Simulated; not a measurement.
# Rh2Si2Lu, a composed functional: a self-consistent calculation at fixed positions

Program: an electronic-structure code (development build), plane waves with its own PAW datasets. The cell is a known structure type with other elements put in, at an estimated volume. It was generated, and needn't be a real material.

## Input

Lengths are in Å, energies in eV and positions fractional. Keys for the starting density, mixing and convergence are left out.

```yaml
crystal:
  lattice:
    - [0.0, 4.103539, 0.0]
    - [4.103539, 0.0, 0.0]
    - [2.05177, 2.05177, -4.910451]
  atoms:
    - { symbol: Rh, position: [0.75, 0.25, 0.5] }
    - { symbol: Rh, position: [0.25, 0.75, 0.5] }
    - { symbol: Si, position: [0.37, 0.37, 0.26] }
    - { symbol: Si, position: [0.63, 0.63, 0.74] }
    - { symbol: Lu, position: [0.0, 0.0, 0.0] }
kpoints:
  mp_grid: { grid: [3, 3, 3], shift: [0, 0, 0] }
magnetization:
  spin_polarized: false
scf:
  occupations: { method: fermi_dirac, width: 0.0125 }
hamiltonian:
  pseudopotentials: { kind: paw }
  xc: { preset: r2scan0, exx: 0.34 }
basis:
  ecutwfc: 500
```

## Result

The hybrid ran on the mesh above. Its free energy and density were then corrected to a 5×5×4 mesh, by adding the change that an r2SCAN run showed between the two meshes.

- Free energy: -28847.9233 eV per cell, -5769.5847 eV per atom (its zero depends on the PAW datasets)
- Valence electrons: 67
- k-points at the start of the run: 6
- Spin: not polarised

Electrons near each atom are the smooth valence density's integral over a sphere (radii in Å: Rh 1.40, Si 1.40, Lu 1.40). The spheres may overlap, only waves up to 11 Å⁻¹ are summed, and the values aren't ionic charges.

| Atom | Electrons |
|---|---|
| Rh 1 | 16.70 |
| Rh 2 | 16.70 |
| Si 3 | 3.86 |
| Si 4 | 3.86 |
| Lu 5 | 22.70 |

Long-wave Fourier components of the smooth valence density, as its integral over the cell times exp(-iG·r), in electrons:

| h k l | d, Å | Re | Im |
|---|---|---|---|
| 0 0 1 | 4.910 | -7.55 | 0.00 |
| 0 1 0 | 3.786 | 16.8 | 0.00 |
| 1 0 0 | 3.786 | 16.8 | 0.00 |
| 0 1 1 | 3.786 | 16.8 | 0.00 |
| 1 0 1 | 3.786 | 16.8 | 0.00 |
| 1 1 1 | 2.902 | -2.29 | 0.00 |
| 1 -1 0 | 2.902 | -2.29 | 0.00 |
| 0 1 2 | 2.559 | 16.3 | 0.00 |
| 1 0 2 | 2.559 | 16.3 | 0.00 |
| 0 1 -1 | 2.559 | 16.3 | 0.00 |
| 1 0 -1 | 2.559 | 16.3 | 0.00 |
| 1 1 2 | 2.498 | 33.0 | 0.00 |
| 1 -1 1 | 2.498 | 33.0 | 0.00 |
| 1 -1 -1 | 2.498 | 33.0 | 0.00 |

This state isn't known to be the ground state.
